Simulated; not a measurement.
# LuCo2Ge2, PBE0: a self-consistent calculation at fixed positions

Program: an electronic-structure code (development build), plane waves with its own PAW datasets. The cell is a known structure type with other elements put in, at an estimated volume. It was generated, and needn't be a real material.

## Input

Lengths are in Å, energies in eV and positions fractional. Keys for the starting density, mixing and convergence are left out.

```yaml
crystal:
  lattice:
    - [0.0, 4.1469705, 0.0]
    - [4.1469705, 0.0, 0.0]
    - [2.07348525, 2.07348525, -4.83434913]
  atoms:
    - { symbol: Lu, position: [0.0, 0.0, 0.0] }
    - { symbol: Co, position: [0.75, 0.25, 0.5], spin: 3.0 }
    - { symbol: Co, position: [0.25, 0.75, 0.5], spin: -3.0 }
    - { symbol: Ge, position: [0.375, 0.375, 0.25] }
    - { symbol: Ge, position: [0.625, 0.625, 0.75] }
kpoints:
  mp_grid: { grid: [5, 5, 4], shift: [0, 0, 0] }
magnetization:
  spin_polarized: true
scf:
  occupations: { method: fermi_dirac, width: 0.0388 }
hamiltonian:
  pseudopotentials: { kind: paw }
  xc: pbe0
basis:
  ecutwfc: 420
```

## Result

- Free energy: -33572.8104 eV per cell, -6714.5621 eV per atom (its zero depends on the PAW datasets)
- Energy extrapolated to zero smearing: -33572.8104 eV per cell
- Valence electrons: 87
- k-points at the start of the run: 33
- Spin: collinear
- Total spin moment of the cell: about 0.0 μB

Electrons near each atom are the smooth valence density's integral over a sphere (radii in Å: Lu 1.40, Co 1.39, Ge 1.40). The spheres may overlap, only waves up to 11 Å⁻¹ are summed, and the values aren't ionic charges. The spin moments are the program's own, from other spheres that don't overlap.

| Atom | Electrons | Spin moment, μB |
|---|---|---|
| Lu 1 | 22.89 | 0.00 |
| Co 2 | 16.75 | 1.79 |
| Co 3 | 16.75 | -1.78 |
| Ge 4 | 13.36 | 0.00 |
| Ge 5 | 13.36 | 0.00 |

Long-wave Fourier components of the smooth valence density, as its integral over the cell times exp(-iG·r), in electrons:

| h k l | d, Å | Re | Im |
|---|---|---|---|
| 0 0 1 | 4.834 | -8.88 | 0.00 |
| 0 1 0 | 3.811 | 3.89 | 0.00 |
| 0 1 1 | 3.811 | 3.89 | 0.00 |
| 1 0 0 | 3.811 | 3.89 | 0.00 |
| 1 0 1 | 3.811 | 3.89 | 0.00 |
| 1 1 1 | 2.932 | 11.1 | 0.00 |
| 1 -1 0 | 2.932 | 11.1 | 0.00 |
| 0 1 2 | 2.545 | 27.7 | 0.00 |
| 0 1 -1 | 2.545 | 27.7 | 0.00 |
| 1 0 2 | 2.545 | 27.7 | 0.00 |
| 1 0 -1 | 2.545 | 27.7 | 0.00 |
| 1 1 0 | 2.507 | 37.9 | 0.00 |
| 1 1 2 | 2.507 | 37.9 | 0.00 |
| 1 -1 1 | 2.507 | 37.9 | 0.00 |

This state isn't known to be the ground state.
